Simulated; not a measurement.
# V4O4, a composed functional: a self-consistent calculation at fixed positions

Program: an electronic-structure code (development build), plane waves with its own PAW datasets. The cell is strained, with displaced atoms. It was generated, and needn't be a real material.

## Input

Lengths are in Å, energies in eV and positions fractional. Keys for the starting density, mixing and convergence are left out.

```yaml
crystal:
  lattice:
    - [0.074583, -0.030028, 4.217665]
    - [3.879418, 0.003552, 0.074583]
    - [1.980553, 3.986843, 2.116096]
  atoms:
    - { symbol: V, position: [0.019777, 0.995144, 0.013405], spin: 2.0 }
    - { symbol: V, position: [0.509673, 0.495041, 0.015555], spin: 2.0 }
    - { symbol: V, position: [0.75077, 0.24537, 0.497747], spin: 2.0 }
    - { symbol: V, position: [0.229237, 0.735706, 0.494467], spin: 2.0 }
    - { symbol: O, position: [0.256064, 0.260694, 0.502279] }
    - { symbol: O, position: [0.752126, 0.749632, 0.520827] }
    - { symbol: O, position: [0.502303, 0.00249, 0.006492] }
    - { symbol: O, position: [0.989649, 0.529958, 0.013604] }
kpoints:
  mp_grid: { grid: [5, 5, 5], shift: [0.0, 0.0, 0.0] }
magnetization:
  spin_polarized: true
scf:
  occupations: { method: gaussian, width: 0.0723 }
hamiltonian:
  pseudopotentials: { kind: paw }
  xc: { exchange: r2scan, correlation: pbe }
basis:
  ecutwfc: 500
```

## Result

- Free energy: -13946.1906 eV per cell, -1743.2738 eV per atom (its zero depends on the PAW datasets)
- Energy extrapolated to zero smearing: -13946.1906 eV per cell
- Valence electrons: 76
- k-points at the start of the run: 63
- Spin: collinear
- Total spin moment of the cell: about 0.0 μB

Electrons near each atom are the smooth valence density's integral over a sphere (radii in Å: V 1.40, O 0.95). The spheres may overlap, only waves up to 11 Å⁻¹ are summed, and the values aren't ionic charges. The spin moments are the program's own, from other spheres that don't overlap.

| Atom | Electrons | Spin moment, μB |
|---|---|---|
| V 1 | 13.41 | -1.68 |
| V 2 | 13.47 | 1.79 |
| V 3 | 13.41 | 1.74 |
| V 4 | 13.49 | -1.69 |
| O 5 | 6.02 | -0.02 |
| O 6 | 6.02 | 0.02 |
| O 7 | 6.01 | 0.02 |
| O 8 | 6.02 | -0.02 |

Long-wave Fourier components of the smooth valence density, as its integral over the cell times exp(-iG·r), in electrons:

| h k l | d, Å | Re | Im |
|---|---|---|---|
| 0 0 1 | 4.000 | -0.06 | -2.22 |
| 1 0 0 | 3.752 | 1.12 | -0.13 |
| 1 0 1 | 3.707 | -2.05 | -0.40 |
| 0 1 1 | 3.492 | 0.70 | 1.24 |
| 0 1 0 | 3.486 | -0.82 | 0.81 |
| 1 1 1 | 2.908 | 0.12 | -4.90 |
| 1 -1 0 | 2.803 | 0.00 | -3.09 |
| 1 1 0 | 2.361 | 12.8 | 1.85 |
| 1 1 2 | 2.342 | 12.5 | 2.02 |
| 1 -1 -1 | 2.308 | 12.9 | -2.71 |
| 1 -1 1 | 2.283 | 12.3 | -2.49 |
| 1 0 -1 | 2.268 | -0.32 | -0.06 |
| 1 0 2 | 2.239 | 1.84 | -0.25 |
| 0 1 2 | 2.199 | 0.13 | 0.91 |

This state isn't known to be the ground state.
